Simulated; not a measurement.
# OsYBa2O6, PBE: a self-consistent calculation at fixed positions

Program: an electronic-structure code (development build), plane waves with its own PAW datasets. The cell is a known structure type with other elements put in, at an estimated volume. It was generated, and needn't be a real material.

## Input

Lengths are in Å, energies in eV and positions fractional. Keys for the starting density, mixing and convergence are left out.

```yaml
crystal:
  lattice:
    - [0.0, 4.21934506, 4.21934506]
    - [4.21934506, 0.0, 4.21934506]
    - [4.21934506, 4.21934506, 0.0]
  atoms:
    - { symbol: Os, position: [0.0, 0.0, 0.0], spin: 3.0 }
    - { symbol: "Y", position: [0.5, 0.5, 0.5] }
    - { symbol: Ba, position: [0.25, 0.25, 0.25] }
    - { symbol: Ba, position: [0.75, 0.75, 0.75] }
    - { symbol: O, position: [0.764259022, 0.235740978, 0.235740978] }
    - { symbol: O, position: [0.235740978, 0.764259022, 0.764259022] }
    - { symbol: O, position: [0.235740978, 0.764259022, 0.235740978] }
    - { symbol: O, position: [0.764259022, 0.235740978, 0.764259022] }
    - { symbol: O, position: [0.235740978, 0.235740978, 0.764259022] }
    - { symbol: O, position: [0.764259022, 0.764259022, 0.235740978] }
kpoints:
  mp_grid: { grid: [4, 4, 4], shift: [0.0, 0.0, 0.0] }
magnetization:
  spin_polarized: true
scf:
  occupations: { method: fermi_dirac }
hamiltonian:
  pseudopotentials: { kind: paw }
  xc: pbe
basis:
  ecutwfc: 420
```

## Result

- Free energy: -30546.9442 eV per cell, -3054.6944 eV per atom (its zero depends on the PAW datasets)
- Energy extrapolated to zero smearing: -30546.9130 eV per cell
- Valence electrons: 83
- k-points at the start of the run: 8
- Spin: collinear
- Total spin moment of the cell: about 2.7 μB

Electrons near each atom are the smooth valence density's integral over a sphere (radii in Å: Os 1.40, Y 1.40, Ba 1.40, O 0.95). The spheres may overlap, only waves up to 11 Å⁻¹ are summed, and the values aren't ionic charges. The spin moments are the program's own, from other spheres that don't overlap.

| Atom | Electrons | Spin moment, μB |
|---|---|---|
| Os 1 | 15.31 | 1.22 |
| Y 2 | 9.18 | 0.01 |
| Ba 3 | 7.36 | 0.01 |
| Ba 4 | 7.36 | 0.01 |
| O 5 | 5.69 | 0.10 |
| O 6 | 5.69 | 0.10 |
| O 7 | 5.69 | 0.10 |
| O 8 | 5.69 | 0.10 |
| O 9 | 5.69 | 0.10 |
| O 10 | 5.69 | 0.10 |

Long-wave Fourier components of the smooth valence density, as its integral over the cell times exp(-iG·r), in electrons:

| h k l | d, Å | Re | Im |
|---|---|---|---|
| 0 0 1 | 4.872 | 7.44 | 0.00 |
| 0 1 0 | 4.872 | 7.44 | 0.00 |
| 1 0 0 | 4.872 | 7.44 | 0.00 |
| 1 1 1 | 4.872 | 7.44 | 0.00 |
| 0 1 1 | 4.219 | 18.4 | 0.00 |
| 1 0 1 | 4.219 | 18.4 | 0.00 |
| 1 1 0 | 4.219 | 18.4 | 0.00 |
| 0 1 -1 | 2.983 | 12.1 | 0.00 |
| 1 0 -1 | 2.983 | 12.1 | 0.00 |
| 1 1 2 | 2.983 | 12.1 | 0.00 |
| 1 2 1 | 2.983 | 12.1 | 0.00 |
| 1 -1 0 | 2.983 | 12.1 | 0.00 |
| 2 1 1 | 2.983 | 12.1 | 0.00 |
| 0 1 2 | 2.544 | 2.37 | 0.00 |

This state isn't known to be the ground state.
